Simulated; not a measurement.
# SbO2Sm2, PBE with spin-orbit coupling: a self-consistent calculation at fixed positions

Program: an electronic-structure code (development build), plane waves with its own PAW datasets. The cell is a known structure type with other elements put in, at an estimated volume. It was generated, and needn't be a real material.

## Input

Lengths are in Å, energies in eV and positions fractional. Keys for the starting density, mixing and convergence are left out.

```yaml
crystal:
  lattice:
    - [0.0, 3.986485, 0.0]
    - [3.986485, 0.0, 0.0]
    - [1.993243, 1.993243, -6.804946]
  atoms:
    - { symbol: Sb, position: [0.0, 0.0, 0.0] }
    - { symbol: O, position: [0.25, 0.75, 0.5] }
    - { symbol: O, position: [0.75, 0.25, 0.5] }
    - { symbol: Sm, position: [0.344, 0.344, 0.312], spin: 5, spin_axis: [-0.07808, 0.47523, 0.87639] }
    - { symbol: Sm, position: [0.656, 0.656, 0.688], spin: 5, spin_axis: [-0.07808, 0.47523, 0.87639] }
kpoints:
  mp_grid: { grid: [5, 5, 3], shift: [0.5, 0.5, 0.0] }
magnetization:
  noncollinear: true
  spin_orbit: true
scf:
  occupations: { method: fermi_dirac, width: 0.1208 }
hamiltonian:
  pseudopotentials: { kind: paw_fr }
  xc: pbe
basis:
  ecutwfc: 420
```

## Result

- Free energy: -24134.8507 eV per cell, -4826.9701 eV per atom (its zero depends on the PAW datasets)
- Energy extrapolated to zero smearing: -24134.5559 eV per cell
- Valence electrons: 59
- k-points at the start of the run: 38
- Spin: spinor wavefunctions
- Total spin moment of the cell: about (0.0, 0.0, 10.2) μB

Electrons near each atom are the smooth valence density's integral over a sphere (radii in Å: Sb 1.40, O 0.95, Sm 1.40). The spheres may overlap, only waves up to 11 Å⁻¹ are summed, and the values aren't ionic charges. The spin moments are the program's own, under a smooth weight round each atom that overlaps its neighbours', so an atom can show some of a neighbour's spin and they needn't add up to the total.

| Atom | Electrons | Spin moment (x, y, z), μB |
|---|---|---|
| Sb 1 | 13.05 | 0.00, 0.00, -0.04 |
| O 2 | 5.65 | 0.00, 0.00, -0.01 |
| O 3 | 5.65 | 0.00, 0.00, -0.01 |
| Sm 4 | 13.70 | 0.01, -0.01, 4.94 |
| Sm 5 | 13.70 | 0.01, -0.01, 4.94 |

Long-wave Fourier components of the smooth valence density, as its integral over the cell times exp(-iG·r), in electrons:

| h k l | d, Å | Re | Im |
|---|---|---|---|
| 0 0 1 | 6.805 | -8.75 | 0.00 |
| 0 1 1 | 3.826 | -1.15 | 0.00 |
| 1 0 1 | 3.826 | -1.15 | 0.00 |
| 0 1 0 | 3.826 | -1.15 | 0.00 |
| 1 0 0 | 3.826 | -1.15 | 0.00 |
| 0 0 2 | 3.402 | 5.68 | 0.00 |
| 0 1 2 | 2.995 | 25.8 | 0.00 |
| 1 0 2 | 2.995 | 25.8 | 0.00 |
| 0 1 -1 | 2.995 | 25.8 | 0.00 |
| 1 0 -1 | 2.995 | 25.8 | 0.00 |
| 1 -1 0 | 2.819 | 16.0 | 0.00 |
| 1 1 1 | 2.819 | 16.0 | 0.00 |
| 1 1 2 | 2.604 | 10.3 | 0.00 |
| 1 -1 1 | 2.604 | 10.3 | 0.00 |

This state isn't known to be the ground state. An open f shell has many self-consistent states, and a run often ends in a higher one.
